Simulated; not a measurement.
# BiAgCl2, a composed functional: a self-consistent calculation at fixed positions

Program: an electronic-structure code (development build), plane waves with its own PAW datasets. The cell is a known structure type with other elements put in, at an estimated volume. It was generated, and needn't be a real material.

## Input

Lengths are in Å, energies in eV and positions fractional. Keys for the starting density, mixing and convergence are left out.

```yaml
crystal:
  lattice:
    - [4.080693, 0.0, 0.0]
    - [-2.040347, 3.533986, 0.0]
    - [-2.040347, 1.177992, 6.631127]
  atoms:
    - { symbol: Bi, position: [0.5, 0.5, 0.5] }
    - { symbol: Ag, position: [0.0, 0.0, 0.0] }
    - { symbol: Cl, position: [0.25, 0.75, 0.75] }
    - { symbol: Cl, position: [0.75, 0.25, 0.25] }
kpoints:
  mp_grid: { grid: [5, 5, 3], shift: [0.0, 0.0, 0.0] }
magnetization:
  spin_polarized: false
scf:
  occupations: { method: cold, width: 0.0225 }
  lower_state_search: "off"
hamiltonian:
  pseudopotentials: { kind: paw }
  xc:
    exchange: { pbe: { weight: 1.0, kappa: 1.228, mu: 0.1423 } }
    correlation: lyp
basis:
  ecutwfc: 420
```

## Result

- Free energy: -21906.6356 eV per cell, -5476.6589 eV per atom (its zero depends on the PAW datasets)
- Energy extrapolated to zero smearing: -21906.6354 eV per cell
- Valence electrons: 48
- k-points at the start of the run: 24
- Spin: not polarised

Electrons near each atom are the smooth valence density's integral over a sphere (radii in Å: Bi 1.40, Ag 1.40, Cl 1.28). The spheres may overlap, only waves up to 11 Å⁻¹ are summed, and the values aren't ionic charges.

| Atom | Electrons |
|---|---|
| Bi 1 | 12.68 |
| Ag 2 | 17.86 |
| Cl 3 | 6.18 |
| Cl 4 | 6.18 |

Long-wave Fourier components of the smooth valence density, as its integral over the cell times exp(-iG·r), in electrons:

| h k l | d, Å | Re | Im |
|---|---|---|---|
| 0 0 1 | 6.631 | 4.54 | 0.00 |
| 1 -1 -1 | 3.479 | 4.89 | 0.00 |
| 0 1 0 | 3.479 | 4.88 | 0.00 |
| 1 0 0 | 3.479 | 4.88 | 0.00 |
| 0 1 1 | 3.330 | 14.3 | 0.00 |
| 1 0 -1 | 3.330 | 14.3 | 0.00 |
| 1 -1 0 | 3.330 | 14.3 | 0.00 |
| 0 0 2 | 3.316 | 14.3 | 0.00 |
| 0 1 -1 | 2.881 | 26.4 | 0.00 |
| 1 0 1 | 2.881 | 26.4 | 0.00 |
| 1 -1 -2 | 2.881 | 26.3 | 0.00 |
| 0 1 2 | 2.642 | 4.71 | 0.00 |
| 1 0 -2 | 2.642 | 4.71 | 0.00 |
| 1 -1 1 | 2.642 | 4.73 | 0.00 |

This state isn't known to be the ground state.
